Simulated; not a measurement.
# C2H4, r2SCAN: a self-consistent calculation at fixed positions

Program: an electronic-structure code (development build), plane waves with its own PAW datasets. The system is an isolated atom, molecule or cluster in a periodic box.

## Input

Lengths are in Å, energies in eV and positions fractional. Keys for the starting density, mixing and convergence are left out.

```yaml
crystal:
  lattice:
    - [13.118369, 0.0, 0.0]
    - [0.0, 13.156666, 0.0]
    - [0.0, 0.0, 13.903947]
  atoms:
    - { symbol: C, position: [0.499857603, 0.483459202, 0.541231394] }
    - { symbol: C, position: [0.500495488, 0.515619248, 0.454629498] }
    - { symbol: H, position: [0.430971881, 0.510988781, 0.593378185] }
    - { symbol: H, position: [0.546664598, 0.429717406, 0.571180377] }
    - { symbol: H, position: [0.569028119, 0.495846011, 0.406621815] }
    - { symbol: H, position: [0.449111526, 0.570282594, 0.432934751] }
kpoints:
  mp_grid: { grid: [1, 1, 1], shift: [0.0, 0.0, 0.0] }
magnetization:
  spin_polarized: false
scf:
  occupations: { method: gaussian, width: 0.1182 }
  lower_state_search: "off"
hamiltonian:
  pseudopotentials: { kind: paw }
  xc: r2scan
basis:
  ecutwfc: 500
```

## Result

- Free energy: -566.4407 eV per cell, -94.4068 eV per atom (its zero depends on the PAW datasets)
- Energy extrapolated to zero smearing: -566.4407 eV per cell
- Valence electrons: 12
- k-points at the start of the run: 1
- Spin: not polarised

Electrons near each atom are the smooth valence density's integral over a sphere (radii in Å: C 1.06, H 0.66). The spheres may overlap, only waves up to 11 Å⁻¹ are summed, and the values aren't ionic charges.

| Atom | Electrons |
|---|---|
| C 1 | 4.64 |
| C 2 | 4.70 |
| H 3 | 0.75 |
| H 4 | 0.96 |
| H 5 | 0.80 |
| H 6 | 0.95 |

Long-wave Fourier components of the smooth valence density, as its integral over the cell times exp(-iG·r), in electrons:

| h k l | d, Å | Re | Im |
|---|---|---|---|
| 0 0 1 | 13.904 | -10.9 | -0.08 |
| 0 1 0 | 13.157 | -11.4 | 0.02 |
| 1 0 0 | 13.118 | -11.4 | -0.02 |
| 0 1 1 | 9.556 | 10.9 | 0.06 |
| 0 1 -1 | 9.556 | 9.97 | -0.09 |
| 1 0 1 | 9.542 | 10.6 | 0.10 |
| 1 0 -1 | 9.542 | 10.2 | -0.05 |
| 1 1 0 | 9.290 | 11.1 | 0.01 |
| 1 -1 0 | 9.290 | 10.7 | 0.03 |
| 1 1 1 | 7.724 | -10.8 | -0.08 |
| 1 1 -1 | 7.724 | -9.50 | 0.06 |
| 1 -1 1 | 7.724 | -9.51 | -0.11 |
| 1 -1 -1 | 7.724 | -9.99 | 0.05 |
| 0 0 2 | 6.952 | 8.14 | 0.13 |

This state isn't known to be the ground state.
